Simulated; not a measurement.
# Ba3F18Cr3, PBE +U: a self-consistent calculation at fixed positions

Program: an electronic-structure code (development build), plane waves with its own PAW datasets. The cell is a slab in vacuum. It was generated, and needn't be a real material.

## Input

Lengths are in Å, energies in eV and positions fractional. Keys for the starting density, mixing and convergence are left out.

```yaml
crystal:
  lattice:
    - [4.926317, 0.0, 0.0]
    - [-0.721786, -4.814128, 0.0]
    - [0.0, 0.0, 29.96124333]
  atoms:
    - { symbol: Ba, position: [0.486477, 0.481192, 0.28369984] }
    - { symbol: Ba, position: [0.301485, 0.307159, 0.44152547] }
    - { symbol: Ba, position: [0.131516, 0.148416, 0.59787163] }
    - { symbol: F, position: [0.102442, 0.744432, 0.40291318] }
    - { symbol: F, position: [0.922894, 0.579715, 0.56058033] }
    - { symbol: F, position: [0.747173, 0.40842, 0.71630016] }
    - { symbol: F, position: [0.73444, 0.11397, 0.40403678] }
    - { symbol: F, position: [0.552827, 0.94452, 0.56132813] }
    - { symbol: F, position: [0.380215, 0.773931, 0.71504275] }
    - { symbol: F, position: [0.158764, 0.160975, 0.34619712] }
    - { symbol: F, position: [0.990916, 0.994675, 0.50307566] }
    - { symbol: F, position: [0.81942, 0.830758, 0.66144126] }
    - { symbol: F, position: [0.681612, 0.037908, 0.32346135] }
    - { symbol: F, position: [0.492164, 0.866612, 0.47950858] }
    - { symbol: F, position: [0.319364, 0.703863, 0.63471311] }
    - { symbol: F, position: [0.608133, 0.620736, 0.37887446] }
    - { symbol: F, position: [0.431607, 0.441052, 0.53469867] }
    - { symbol: F, position: [0.248104, 0.269913, 0.69223486] }
    - { symbol: F, position: [0.04501, 0.685861, 0.323877] }
    - { symbol: F, position: [0.854152, 0.500839, 0.4794412] }
    - { symbol: F, position: [0.680016, 0.330484, 0.63570764] }
    - { symbol: Cr, position: [0.887644, 0.90267, 0.36199202], spin: 3.0 }
    - { symbol: Cr, position: [0.718527, 0.723251, 0.51914861], spin: -3.0 }
    - { symbol: Cr, position: [0.539069, 0.548553, 0.67569121], spin: 3.0 }
kpoints:
  mp_grid: { grid: [4, 4, 1], shift: [0.5, 0.5, 0.0] }
magnetization:
  spin_polarized: true
scf:
  occupations: { method: gaussian, width: 0.022 }
hamiltonian:
  pseudopotentials: { kind: paw }
  xc: pbe
  hubbard:
    sites: [{ species: Cr, l: d, u: 4.45, j: 0.93 }]
    projectors: all-electron-ortho-atomic
efield:
  axis: 3
  dipole_correction: true
basis:
  ecutwfc: 420
```

## Result

- Free energy: -42541.7324 eV per cell, -1772.5722 eV per atom (its zero depends on the PAW datasets)
- Energy extrapolated to zero smearing: -42541.7313 eV per cell
- Valence electrons: 198
- k-points at the start of the run: 8
- Spin: collinear
- Total spin moment of the cell: about 1.5 μB

Electrons near each atom are the smooth valence density's integral over a sphere (radii in Å: Ba 1.40, F 0.96, Cr 1.40). The spheres may overlap, only waves up to 11 Å⁻¹ are summed, and the values aren't ionic charges. The spin moments are the program's own, from other spheres that don't overlap.

| Atom | Electrons | Spin moment, μB |
|---|---|---|
| Ba 1 | 7.25 | 0.00 |
| Ba 2 | 7.30 | 0.00 |
| Ba 3 | 7.31 | 0.00 |
| F 4 | 6.73 | -0.01 |
| F 5 | 6.73 | -0.01 |
| F 6 | 6.60 | -0.06 |
| F 7 | 6.73 | 0.01 |
| F 8 | 6.70 | 0.00 |
| F 9 | 6.58 | -0.09 |
| F 10 | 6.78 | 0.01 |
| F 11 | 6.74 | -0.02 |
| F 12 | 6.66 | -0.02 |
| F 13 | 6.79 | 0.01 |
| F 14 | 6.72 | 0.00 |
| F 15 | 6.70 | -0.01 |
| F 16 | 6.72 | -0.01 |
| F 17 | 6.72 | -0.01 |
| F 18 | 6.62 | -0.03 |
| F 19 | 6.75 | 0.01 |
| F 20 | 6.73 | -0.01 |
| F 21 | 6.71 | 0.00 |
| Cr 22 | 15.64 | 1.95 |
| Cr 23 | 15.07 | -1.56 |
| Cr 24 | 14.94 | 0.99 |

Long-wave Fourier components of the smooth valence density, as its integral over the cell times exp(-iG·r), in electrons:

| h k l | d, Å | Re | Im |
|---|---|---|---|
| 0 0 1 | 29.961 | -134 | 6.72 |
| 0 0 2 | 14.981 | 13.1 | -1.35 |
| 0 0 3 | 9.987 | 45.6 | -8.65 |
| 0 0 4 | 7.490 | -14.9 | 4.25 |
| 0 0 5 | 5.992 | -33.7 | 16.1 |
| 0 0 6 | 4.994 | 39.5 | -30.2 |
| 1 0 0 | 4.872 | -11.6 | 24.5 |
| 0 1 0 | 4.814 | -8.94 | 25.9 |
| 1 0 1 | 4.809 | 6.58 | -40.1 |
| 1 0 -1 | 4.809 | -0.74 | 0.25 |
| 0 1 1 | 4.753 | 2.60 | -41.0 |
| 0 1 -1 | 4.753 | -0.80 | -0.02 |
| 1 0 2 | 4.633 | 3.98 | 32.0 |
| 1 0 -2 | 4.633 | 12.5 | -12.5 |

This state isn't known to be the ground state.
